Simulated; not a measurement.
# Te2OsSc6, PBE: a self-consistent calculation at fixed positions

Program: an electronic-structure code (development build), plane waves with its own PAW datasets. The cell is disordered. It was generated, and needn't be a real material.

## Input

Lengths are in Å, energies in eV and positions fractional. Keys for the starting density, mixing and convergence are left out.

```yaml
crystal:
  lattice:
    - [5.463412, -0.290836, -1.466475]
    - [-0.625981, 5.830348, -0.091684]
    - [1.431212, -0.853553, 5.912277]
  atoms:
    - { symbol: Te, position: [0.165162, 0.94435, 0.756908] }
    - { symbol: Te, position: [0.573023, 0.974676, 0.962779] }
    - { symbol: Os, position: [0.298895, 0.593434, 0.488255] }
    - { symbol: Sc, position: [0.728554, 0.913349, 0.534702] }
    - { symbol: Sc, position: [0.997121, 0.364835, 0.766282] }
    - { symbol: Sc, position: [0.461894, 0.425066, 0.050367] }
    - { symbol: Sc, position: [0.945094, 0.774619, 0.107381] }
    - { symbol: Sc, position: [0.325647, 0.114231, 0.373312] }
    - { symbol: Sc, position: [0.903829, 0.306462, 0.236256] }
kpoints:
  mp_grid: { grid: [3, 3, 3], shift: [0.0, 0.0, 0.0] }
magnetization:
  spin_polarized: false
scf:
  occupations: { method: fermi_dirac }
  lower_state_search: "off"
hamiltonian:
  pseudopotentials: { kind: paw }
  xc: pbe
basis:
  ecutwfc: 420
```

## Result

- Free energy: -38157.7002 eV per cell, -4239.7445 eV per atom (its zero depends on the PAW datasets)
- Energy extrapolated to zero smearing: -38157.5358 eV per cell
- Valence electrons: 114
- k-points at the start of the run: 14
- Spin: not polarised

Electrons near each atom are the smooth valence density's integral over a sphere (radii in Å: Te 1.40, Os 1.40, Sc 1.40). The spheres may overlap, only waves up to 11 Å⁻¹ are summed, and the values aren't ionic charges.

| Atom | Electrons |
|---|---|
| Te 1 | 14.50 |
| Te 2 | 14.47 |
| Os 3 | 14.75 |
| Sc 4 | 9.70 |
| Sc 5 | 9.66 |
| Sc 6 | 9.59 |
| Sc 7 | 9.75 |
| Sc 8 | 9.69 |
| Sc 9 | 9.70 |

Long-wave Fourier components of the smooth valence density, as its integral over the cell times exp(-iG·r), in electrons:

| h k l | d, Å | Re | Im |
|---|---|---|---|
| 0 0 1 | 6.038 | 2.32 | 2.34 |
| 0 1 0 | 5.701 | 13.3 | 2.36 |
| 1 0 0 | 5.595 | 1.71 | -11.3 |
| 0 1 -1 | 4.584 | 11.1 | -14.8 |
| 1 -1 0 | 4.345 | -5.98 | 8.13 |
| 1 0 -1 | 4.200 | -9.78 | 8.76 |
| 1 0 1 | 4.014 | 3.77 | 18.8 |
| 0 1 1 | 3.812 | -2.03 | 6.97 |
| 1 -1 1 | 3.715 | -3.51 | -16.1 |
| 1 1 0 | 3.715 | -3.70 | 5.52 |
| 1 1 -1 | 3.398 | -12.4 | -0.37 |
| 1 -1 -1 | 3.365 | 0.88 | -7.73 |
| 0 0 2 | 3.019 | 7.80 | 0.25 |
| 1 1 1 | 2.972 | 2.61 | 2.91 |

This state isn't known to be the ground state.
